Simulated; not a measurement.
# Cs4Ga2As4, HSE06: a self-consistent calculation at fixed positions

Program: an electronic-structure code (development build), plane waves with its own PAW datasets. The cell is a known structure type with other elements put in, at an estimated volume. It was generated, and needn't be a real material.

## Input

Lengths are in Å, energies in eV and positions fractional. Keys for the starting density, mixing and convergence are left out.

```yaml
crystal:
  lattice:
    - [0.0, 0.0, 6.373207]
    - [7.159931, -3.757909, 3.186604]
    - [7.159931, 3.757909, -3.186604]
  atoms:
    - { symbol: Cs, position: [0.3356, 0.0173, 0.6885] }
    - { symbol: Cs, position: [0.6644, 0.9827, 0.3115] }
    - { symbol: Cs, position: [0.1644, 0.6885, 0.0173] }
    - { symbol: Cs, position: [0.8356, 0.3115, 0.9827] }
    - { symbol: Ga, position: [0.25, 0.5, 0.5] }
    - { symbol: Ga, position: [0.75, 0.5, 0.5] }
    - { symbol: As, position: [0.3458, 0.7452, 0.4368] }
    - { symbol: As, position: [0.6542, 0.2548, 0.5632] }
    - { symbol: As, position: [0.1542, 0.4368, 0.7452] }
    - { symbol: As, position: [0.8458, 0.5632, 0.2548] }
kpoints:
  mp_grid: { grid: [2, 2, 2], shift: [0, 0, 0] }
magnetization:
  spin_polarized: false
scf:
  occupations: { method: cold, width: 0.2611 }
hamiltonian:
  pseudopotentials: { kind: paw }
  xc: hse06
basis:
  ecutwfc: 420
```

## Result

The hybrid ran on the mesh above. Its free energy and density were then corrected to a 4×3×3 mesh, by adding the change that a PBE run showed between the two meshes.

- Free energy: -49702.0838 eV per cell, -4970.2084 eV per atom (its zero depends on the PAW datasets)
- Valence electrons: 122
- k-points at the start of the run: 5
- Spin: not polarised

Electrons near each atom are the smooth valence density's integral over a sphere (radii in Å: Cs 1.40, Ga 1.40, As 1.40). The spheres may overlap, only waves up to 11 Å⁻¹ are summed, and the values aren't ionic charges.

| Atom | Electrons |
|---|---|
| Cs 1 | 6.71 |
| Cs 2 | 6.71 |
| Cs 3 | 6.71 |
| Cs 4 | 6.71 |
| Ga 5 | 12.47 |
| Ga 6 | 12.47 |
| As 7 | 14.14 |
| As 8 | 14.14 |
| As 9 | 14.14 |
| As 10 | 14.14 |

Long-wave Fourier components of the smooth valence density, as its integral over the cell times exp(-iG·r), in electrons:

| h k l | d, Å | Re | Im |
|---|---|---|---|
| 0 1 1 | 7.160 | 39.4 | 0.00 |
| 0 0 1 | 6.655 | -41.5 | 0.00 |
| 0 1 0 | 6.655 | -41.5 | 0.00 |
| 0 1 2 | 4.029 | -25.7 | 0.00 |
| 0 2 1 | 4.029 | -25.7 | 0.00 |
| 1 0 -2 | 4.022 | -20.3 | 0.00 |
| 1 1 1 | 4.022 | -20.3 | 0.00 |
| 1 2 0 | 4.022 | 20.3 | 0.00 |
| 1 -1 -1 | 4.022 | 20.3 | 0.00 |
| 0 1 -1 | 3.758 | -4.78 | 0.00 |
| 0 2 2 | 3.580 | -23.6 | 0.00 |
| 0 0 2 | 3.327 | 14.4 | 0.00 |
| 0 2 0 | 3.327 | 14.4 | 0.00 |
| 2 1 -1 | 3.187 | 36.8 | 0.00 |

This state isn't known to be the ground state.
